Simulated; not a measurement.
# O10Fe4Na2, a composed functional: a self-consistent calculation at fixed positions

Program: an electronic-structure code (development build), plane waves with its own PAW datasets. The cell is a known structure type with other elements put in, at an estimated volume. It was generated, and needn't be a real material.

## Input

Lengths are in Å, energies in eV and positions fractional. Keys for the starting density, mixing and convergence are left out.

```yaml
crystal:
  lattice:
    - [11.06136957, 0.0, 0.0]
    - [0.0, 3.53375716, 0.0]
    - [0.0, 0.0, 4.6509029]
  atoms:
    - { symbol: O, position: [0.42595, 0.75, 0.50381] }
    - { symbol: O, position: [0.07405, 0.75, 0.50381] }
    - { symbol: O, position: [0.92595, 0.25, 0.49619] }
    - { symbol: O, position: [0.57405, 0.25, 0.49619] }
    - { symbol: O, position: [0.25, 0.25, 0.5111] }
    - { symbol: O, position: [0.75, 0.75, 0.4889] }
    - { symbol: Fe, position: [0.40212, 0.25, 0.39067] }
    - { symbol: Fe, position: [0.09788, 0.25, 0.39067] }
    - { symbol: Fe, position: [0.90212, 0.75, 0.60933] }
    - { symbol: Fe, position: [0.59788, 0.75, 0.60933] }
    - { symbol: Na, position: [0.25, 0.75, 0.85362] }
    - { symbol: Na, position: [0.75, 0.25, 0.14638] }
    - { symbol: O, position: [0.38565, 0.25, 0.0541] }
    - { symbol: O, position: [0.11435, 0.25, 0.0541] }
    - { symbol: O, position: [0.88565, 0.75, 0.9459] }
    - { symbol: O, position: [0.61435, 0.75, 0.9459] }
kpoints:
  mp_grid: { grid: [2, 5, 4], shift: [0.5, 0.0, 0.5] }
magnetization:
  spin_polarized: false
scf:
  occupations: { method: fermi_dirac }
  lower_state_search: "off"
hamiltonian:
  pseudopotentials: { kind: paw }
  xc:
    exchange: { pbe: { weight: 1.0, kappa: 0.718, mu: 0.1073 } }
    correlation: { pbe: { weight: 1.0, beta: 0.0703 } }
basis:
  ecutwfc: 420
```

## Result

- Free energy: -26260.0636 eV per cell, -1641.2540 eV per atom (its zero depends on the PAW datasets)
- Energy extrapolated to zero smearing: -26259.7125 eV per cell
- Valence electrons: 142
- k-points at the start of the run: 6
- Spin: not polarised

Electrons near each atom are the smooth valence density's integral over a sphere (radii in Å: O 0.95, Fe 1.40, Na 1.40). The spheres may overlap, only waves up to 11 Å⁻¹ are summed, and the values aren't ionic charges.

| Atom | Electrons |
|---|---|
| O 1 | 5.66 |
| O 2 | 5.66 |
| O 3 | 5.66 |
| O 4 | 5.66 |
| O 5 | 5.70 |
| O 6 | 5.70 |
| Fe 7 | 17.91 |
| Fe 8 | 17.91 |
| Fe 9 | 17.91 |
| Fe 10 | 17.91 |
| Na 11 | 8.37 |
| Na 12 | 8.37 |
| O 13 | 5.65 |
| O 14 | 5.65 |
| O 15 | 5.65 |
| O 16 | 5.65 |

Long-wave Fourier components of the smooth valence density, as its integral over the cell times exp(-iG·r), in electrons:

| h k l | d, Å | Re | Im |
|---|---|---|---|
| 2 0 0 | 5.531 | 7.93 | 0.00 |
| 0 0 1 | 4.651 | -44.1 | 0.00 |
| 1 0 1 | 4.287 | -10.9 | 0.00 |
| 1 0 -1 | 4.287 | 10.9 | 0.00 |
| 2 0 1 | 3.560 | -20.5 | 0.00 |
| 2 0 -1 | 3.560 | -20.5 | 0.00 |
| 1 1 0 | 3.366 | -26.9 | 0.00 |
| 1 -1 0 | 3.366 | 26.9 | 0.00 |
| 3 0 1 | 2.889 | -42.5 | 0.00 |
| 3 0 -1 | 2.889 | 42.5 | 0.00 |
| 0 1 1 | 2.814 | -43.5 | 0.00 |
| 0 1 -1 | 2.814 | 43.5 | 0.00 |
| 4 0 0 | 2.765 | -32.6 | 0.00 |
| 1 1 1 | 2.727 | 17.3 | 0.00 |

This state isn't known to be the ground state.
